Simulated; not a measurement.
# Te4La3, r2SCAN: a self-consistent calculation at fixed positions

Program: an electronic-structure code (development build), plane waves with its own PAW datasets. The cell is a crystal's, with a point defect. It was generated, and needn't be a real material.

## Input

Lengths are in Å, energies in eV and positions fractional. Keys for the starting density, mixing and convergence are left out.

```yaml
crystal:
  lattice:
    - [-3.137344, 0.041823, 3.181486]
    - [3.187005, -6.440716, 3.147501]
    - [3.09804, 6.435397, 3.225829]
  atoms:
    - { symbol: Te, position: [0.990343, 0.256838, 0.742049] }
    - { symbol: Te, position: [0.996583, 0.755189, 0.244618] }
    - { symbol: Te, position: [0.490486, 0.250996, 0.259055] }
    - { symbol: Te, position: [0.514504, 0.753971, 0.757882] }
    - { symbol: La, position: [0.997138, 0.997412, 0.008185] }
    - { symbol: La, position: [0.507254, 0.991242, 0.493278] }
    - { symbol: La, position: [0.502805, 0.506981, 0.004373] }
kpoints:
  mp_grid: { grid: [4, 3, 3], shift: [0.0, 0.5, 0.5] }
magnetization:
  spin_polarized: false
scf:
  occupations: { method: fermi_dirac, width: 0.1384 }
  lower_state_search: "off"
hamiltonian:
  pseudopotentials: { kind: paw }
  xc: r2scan
basis:
  ecutwfc: 500
```

## Result

- Free energy: -46785.9326 eV per cell, -6683.7047 eV per atom (its zero depends on the PAW datasets)
- Energy extrapolated to zero smearing: -46785.8558 eV per cell
- Valence electrons: 97
- k-points at the start of the run: 19
- Spin: not polarised

Electrons near each atom are the smooth valence density's integral over a sphere (radii in Å: Te 1.40, La 1.40). The spheres may overlap, only waves up to 11 Å⁻¹ are summed, and the values aren't ionic charges.

| Atom | Electrons |
|---|---|
| Te 1 | 14.26 |
| Te 2 | 14.35 |
| Te 3 | 14.23 |
| Te 4 | 14.26 |
| La 5 | 8.18 |
| La 6 | 8.17 |
| La 7 | 8.17 |

Long-wave Fourier components of the smooth valence density, as its integral over the cell times exp(-iG·r), in electrons:

| h k l | d, Å | Re | Im |
|---|---|---|---|
| 0 1 0 | 7.354 | 9.01 | 1.01 |
| 0 0 1 | 7.344 | 8.54 | -1.07 |
| 0 1 -1 | 6.437 | -8.15 | 3.93 |
| 0 1 1 | 4.475 | -6.39 | 1.41 |
| 1 0 0 | 4.467 | -6.49 | 1.96 |
| 0 2 -1 | 3.872 | 6.50 | -0.28 |
| 0 1 -2 | 3.868 | 5.64 | 0.36 |
| 1 0 1 | 3.854 | 3.29 | 0.12 |
| 1 1 0 | 3.819 | 3.88 | -0.14 |
| 1 -1 0 | 3.816 | 6.43 | 0.69 |
| 1 0 -1 | 3.780 | 7.43 | -0.09 |
| 1 -1 1 | 3.702 | -28.1 | -2.07 |
| 0 2 0 | 3.677 | -28.2 | 2.63 |
| 0 0 2 | 3.672 | -28.1 | 0.12 |

This state isn't known to be the ground state.
